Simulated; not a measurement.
# PbNiCa6, PBE: a self-consistent calculation at fixed positions

Program: an electronic-structure code (development build), plane waves with its own PAW datasets. The cell is a known structure type with other elements put in, then strained and with its atoms displaced. It was generated, and needn't be a real material.

## Input

Lengths are in Å, energies in eV and positions fractional. Keys for the starting density, mixing and convergence are left out.

```yaml
crystal:
  lattice:
    - [3.226079, 5.783315, -0.112714]
    - [-3.326611, 5.841357, 0.063979]
    - [-0.124756, -3.900089, 5.402665]
  atoms:
    - { symbol: Pb, position: [0.50178, 0.487, 0.492515] }
    - { symbol: Ni, position: [0.015842, 0.990987, 0.003566] }
    - { symbol: Ca, position: [0.236795, 0.616951, 0.766197] }
    - { symbol: Ca, position: [0.916036, 0.250217, 0.771084] }
    - { symbol: Ca, position: [0.626005, 0.899879, 0.746403] }
    - { symbol: Ca, position: [0.754356, 0.382358, 0.231054] }
    - { symbol: Ca, position: [0.113055, 0.7528, 0.25606] }
    - { symbol: Ca, position: [0.379099, 0.086464, 0.247859] }
kpoints:
  mp_grid: { grid: [4, 4, 4], shift: [0.5, 0.5, 0.0] }
magnetization:
  spin_polarized: false
scf:
  occupations: { method: cold, width: 0.0833 }
  lower_state_search: "off"
hamiltonian:
  pseudopotentials: { kind: paw }
  xc: pbe
basis:
  ecutwfc: 420
```

## Result

- Free energy: -28640.9394 eV per cell, -3580.1174 eV per atom (its zero depends on the PAW datasets)
- Energy extrapolated to zero smearing: -28640.9425 eV per cell
- Valence electrons: 92
- k-points at the start of the run: 32
- Spin: not polarised

Electrons near each atom are the smooth valence density's integral over a sphere (radii in Å: Pb 1.40, Ni 1.38, Ca 1.40). The spheres may overlap, only waves up to 11 Å⁻¹ are summed, and the values aren't ionic charges.

| Atom | Electrons |
|---|---|
| Pb 1 | 12.72 |
| Ni 2 | 18.06 |
| Ca 3 | 8.71 |
| Ca 4 | 8.76 |
| Ca 5 | 8.71 |
| Ca 6 | 8.69 |
| Ca 7 | 8.83 |
| Ca 8 | 8.80 |

Long-wave Fourier components of the smooth valence density, as its integral over the cell times exp(-iG·r), in electrons:

| h k l | d, Å | Re | Im |
|---|---|---|---|
| 0 1 0 | 5.492 | 6.71 | 0.55 |
| 1 1 -1 | 5.485 | 9.18 | -0.10 |
| 0 0 1 | 5.380 | 7.53 | -0.98 |
| 1 0 0 | 5.253 | 7.49 | -2.50 |
| 1 0 -1 | 4.754 | 31.9 | -2.59 |
| 1 1 0 | 4.695 | 30.2 | -0.93 |
| 0 1 -1 | 4.585 | 28.5 | 0.66 |
| 0 1 1 | 3.374 | 19.1 | -0.08 |
| 1 2 -1 | 3.360 | 7.39 | 1.27 |
| 1 1 -2 | 3.329 | 21.3 | -0.92 |
| 2 1 -1 | 3.308 | 3.45 | -1.48 |
| 1 -1 0 | 3.272 | 4.50 | -2.47 |
| 1 0 1 | 3.205 | 19.4 | 0.12 |
| 1 2 0 | 2.877 | -23.0 | -0.98 |

This state isn't known to be the ground state.
